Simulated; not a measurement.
# Ga4Sc2, PBE: a self-consistent calculation at fixed positions

Program: an electronic-structure code (development build), plane waves with its own PAW datasets. The cell matches entry 1523235 of the Crystallography Open Database, at 1.047 times its volume per atom.

## Input

Lengths are in Å, energies in eV and positions fractional. Keys for the starting density, mixing and convergence are left out.

```yaml
crystal:
  lattice:
    - [-2.102185, 3.358419, 4.018525]
    - [4.204371, 0.0, 0.0]
    - [2.102185, 3.358419, -4.018525]
  atoms:
    - { symbol: Ga, position: [0.202, 0.159, 0.884] }
    - { symbol: Ga, position: [0.616, 0.159, 0.298] }
    - { symbol: Ga, position: [0.798, 0.841, 0.116] }
    - { symbol: Ga, position: [0.384, 0.841, 0.702] }
    - { symbol: Sc, position: [0.807, 0.557, 0.693] }
    - { symbol: Sc, position: [0.193, 0.443, 0.307] }
kpoints:
  mp_grid: { grid: [4, 5, 4], shift: [0.5, 0.5, 0.5] }
magnetization:
  spin_polarized: false
scf:
  occupations: { method: fermi_dirac }
  lower_state_search: "off"
hamiltonian:
  pseudopotentials: { kind: paw }
  xc: pbe
basis:
  ecutwfc: 420
```

## Result

- Free energy: -19407.0663 eV per cell, -3234.5110 eV per atom (its zero depends on the PAW datasets)
- Energy extrapolated to zero smearing: -19407.0038 eV per cell
- Valence electrons: 74
- k-points at the start of the run: 26
- Spin: not polarised

Electrons near each atom are the smooth valence density's integral over a sphere (radii in Å: Ga 1.40, Sc 1.40). The spheres may overlap, only waves up to 11 Å⁻¹ are summed, and the values aren't ionic charges.

| Atom | Electrons |
|---|---|
| Ga 1 | 12.16 |
| Ga 2 | 12.16 |
| Ga 3 | 12.16 |
| Ga 4 | 12.16 |
| Sc 5 | 9.45 |
| Sc 6 | 9.45 |

Long-wave Fourier components of the smooth valence density, as its integral over the cell times exp(-iG·r), in electrons:

| h k l | d, Å | Re | Im |
|---|---|---|---|
| 0 0 1 | 5.154 | 3.90 | 0.00 |
| 1 0 0 | 5.154 | -3.90 | 0.00 |
| 1 0 -1 | 4.019 | -5.56 | 0.00 |
| 0 1 0 | 3.725 | 8.01 | 0.00 |
| 1 -1 -1 | 3.725 | 8.02 | 0.00 |
| 1 0 1 | 3.358 | 19.3 | 0.00 |
| 0 1 -1 | 2.666 | 15.7 | 0.00 |
| 1 1 0 | 2.666 | -15.7 | 0.00 |
| 1 -1 -2 | 2.666 | 15.7 | 0.00 |
| 2 -1 -1 | 2.666 | -15.7 | 0.00 |
| 0 0 2 | 2.577 | -20.0 | 0.00 |
| 2 0 0 | 2.577 | -20.0 | 0.00 |
| 0 1 2 | 2.494 | 24.9 | 0.00 |
| 1 1 1 | 2.494 | 24.9 | 0.00 |

This state isn't known to be the ground state.
